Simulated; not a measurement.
# Lu6Ru2Fe, PBE: a self-consistent calculation at fixed positions

Program: an electronic-structure code (development build), plane waves with its own PAW datasets. The cell is a known structure type with other elements put in, at an estimated volume. It was generated, and needn't be a real material.

## Input

Lengths are in Å, energies in eV and positions fractional. Keys for the starting density, mixing and convergence are left out.

```yaml
crystal:
  lattice:
    - [7.60161, 0.0, 0.0]
    - [-3.800805, 6.583189, 0.0]
    - [0.0, 0.0, 3.915604]
  atoms:
    - { symbol: Lu, position: [0.608, 0.0, 0.5] }
    - { symbol: Lu, position: [0.392, 0.392, 0.5] }
    - { symbol: Lu, position: [0.0, 0.608, 0.5] }
    - { symbol: Ru, position: [0.3333, 0.6667, 0.0] }
    - { symbol: Ru, position: [0.6667, 0.3333, 0.0] }
    - { symbol: Lu, position: [0.236, 0.0, 0.0] }
    - { symbol: Lu, position: [0.764, 0.764, 0.0] }
    - { symbol: Lu, position: [0.0, 0.236, 0.0] }
    - { symbol: Fe, position: [0.0, 0.0, 0.5] }
kpoints:
  mp_grid: { grid: [3, 3, 5], shift: [0.0, 0.0, 0.0] }
magnetization:
  spin_polarized: false
scf:
  occupations: { method: fermi_dirac, width: 0.1492 }
  lower_state_search: "off"
hamiltonian:
  pseudopotentials: { kind: paw }
  xc: pbe
basis:
  ecutwfc: 420
```

## Result

- Free energy: -104634.0594 eV per cell, -11626.0066 eV per atom (its zero depends on the PAW datasets)
- Energy extrapolated to zero smearing: -104633.8381 eV per cell
- Valence electrons: 198
- k-points at the start of the run: 12
- Spin: not polarised

Electrons near each atom are the smooth valence density's integral over a sphere (radii in Å: Lu 1.40, Ru 1.40, Fe 1.40). The spheres may overlap, only waves up to 11 Å⁻¹ are summed, and the values aren't ionic charges.

| Atom | Electrons |
|---|---|
| Lu 1 | 22.89 |
| Lu 2 | 22.89 |
| Lu 3 | 22.89 |
| Ru 4 | 15.06 |
| Ru 5 | 15.06 |
| Lu 6 | 23.12 |
| Lu 7 | 23.12 |
| Lu 8 | 23.12 |
| Fe 9 | 16.06 |

Long-wave Fourier components of the smooth valence density, as its integral over the cell times exp(-iG·r), in electrons:

| h k l | d, Å | Re | Im |
|---|---|---|---|
| 1 0 0 | 6.583 | 14.6 | 0.00 |
| 0 1 0 | 6.583 | 14.6 | 0.00 |
| 1 -1 0 | 6.583 | 14.6 | 0.00 |
| 0 0 1 | 3.916 | 10.7 | 0.00 |
| 1 1 0 | 3.801 | -5.40 | 8.03 |
| 1 -2 0 | 3.801 | -5.40 | 8.03 |
| 2 -1 0 | 3.801 | -5.40 | -8.03 |
| 0 1 1 | 3.365 | 8.75 | 0.00 |
| 0 1 -1 | 3.365 | 8.75 | 0.00 |
| 1 0 1 | 3.365 | 8.75 | 0.00 |
| 1 0 -1 | 3.365 | 8.75 | 0.00 |
| 1 -1 1 | 3.365 | 8.73 | 0.00 |
| 1 -1 -1 | 3.365 | 8.73 | 0.00 |
| 2 0 0 | 3.292 | 9.78 | 0.00 |

This state isn't known to be the ground state.
